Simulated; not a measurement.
# Si4Cu4Er4, r2SCAN: a self-consistent calculation at fixed positions

Program: an electronic-structure code (development build), plane waves with its own PAW datasets. The cell is strained, with displaced atoms. It was generated, and needn't be a real material.

## Input

Lengths are in Å, energies in eV and positions fractional. Keys for the starting density, mixing and convergence are left out.

```yaml
crystal:
  lattice:
    - [6.14149, 3.471114, 0.003939]
    - [-2.099588, 3.561915, -0.047867]
    - [0.04579, -0.07127, 7.604425]
  atoms:
    - { symbol: Si, position: [0.158801, 0.493109, 0.752222] }
    - { symbol: Si, position: [0.677632, 0.009439, 0.748103] }
    - { symbol: Si, position: [0.3291, 0.989687, 0.246933] }
    - { symbol: Si, position: [0.838891, 0.488919, 0.247096] }
    - { symbol: Cu, position: [0.151887, 0.464103, 0.262181] }
    - { symbol: Cu, position: [0.659037, 0.00336, 0.271712] }
    - { symbol: Cu, position: [0.330633, 0.990237, 0.748685] }
    - { symbol: Cu, position: [0.832087, 0.512697, 0.73855] }
    - { symbol: Er, position: [0.004605, 0.014952, 0.000398] }
    - { symbol: Er, position: [0.495076, 0.462758, 0.000527] }
    - { symbol: Er, position: [0.012923, 0.992037, 0.500367] }
    - { symbol: Er, position: [0.493971, 0.51618, 0.503314] }
kpoints:
  mp_grid: { grid: [3, 4, 3], shift: [0.5, 0.5, 0.0] }
magnetization:
  spin_polarized: false
scf:
  occupations: { method: fermi_dirac }
  lower_state_search: standard
hamiltonian:
  pseudopotentials: { kind: paw }
  xc: r2scan
basis:
  ecutwfc: 500
```

## Result

- Free energy: -77475.0220 eV per cell, -6456.2518 eV per atom (its zero depends on the PAW datasets)
- Energy extrapolated to zero smearing: -77474.2533 eV per cell
- Valence electrons: 180
- k-points at the start of the run: 18
- Spin: not polarised

Electrons near each atom are the smooth valence density's integral over a sphere (radii in Å: Si 1.40, Cu 1.40, Er 1.40). The spheres may overlap, only waves up to 11 Å⁻¹ are summed, and the values aren't ionic charges.

| Atom | Electrons |
|---|---|
| Si 1 | 3.53 |
| Si 2 | 3.48 |
| Si 3 | 3.51 |
| Si 4 | 3.54 |
| Cu 5 | 18.92 |
| Cu 6 | 18.77 |
| Cu 7 | 18.78 |
| Cu 8 | 18.88 |
| Er 9 | 19.99 |
| Er 10 | 19.96 |
| Er 11 | 19.97 |
| Er 12 | 19.94 |

Long-wave Fourier components of the smooth valence density, as its integral over the cell times exp(-iG·r), in electrons:

| h k l | d, Å | Re | Im |
|---|---|---|---|
| 0 0 1 | 7.603 | -5.18 | 0.53 |
| 1 0 0 | 7.053 | 1.29 | -3.12 |
| 1 0 1 | 5.173 | 0.28 | -1.59 |
| 1 0 -1 | 5.169 | -0.18 | -0.04 |
| 0 1 0 | 4.133 | 0.91 | -4.95 |
| 0 0 2 | 3.801 | -4.23 | 3.09 |
| 0 1 -1 | 3.666 | 6.27 | -7.04 |
| 0 1 1 | 3.597 | -5.65 | -8.05 |
| 1 -1 0 | 3.595 | 30.4 | -1.87 |
| 1 1 0 | 3.538 | 24.9 | -2.71 |
| 2 0 0 | 3.527 | 32.3 | -3.55 |
| 1 0 2 | 3.348 | -0.92 | -3.86 |
| 1 0 -2 | 3.345 | -1.22 | -1.46 |
| 1 -1 1 | 3.275 | 50.0 | -3.91 |

This state isn't known to be the ground state.
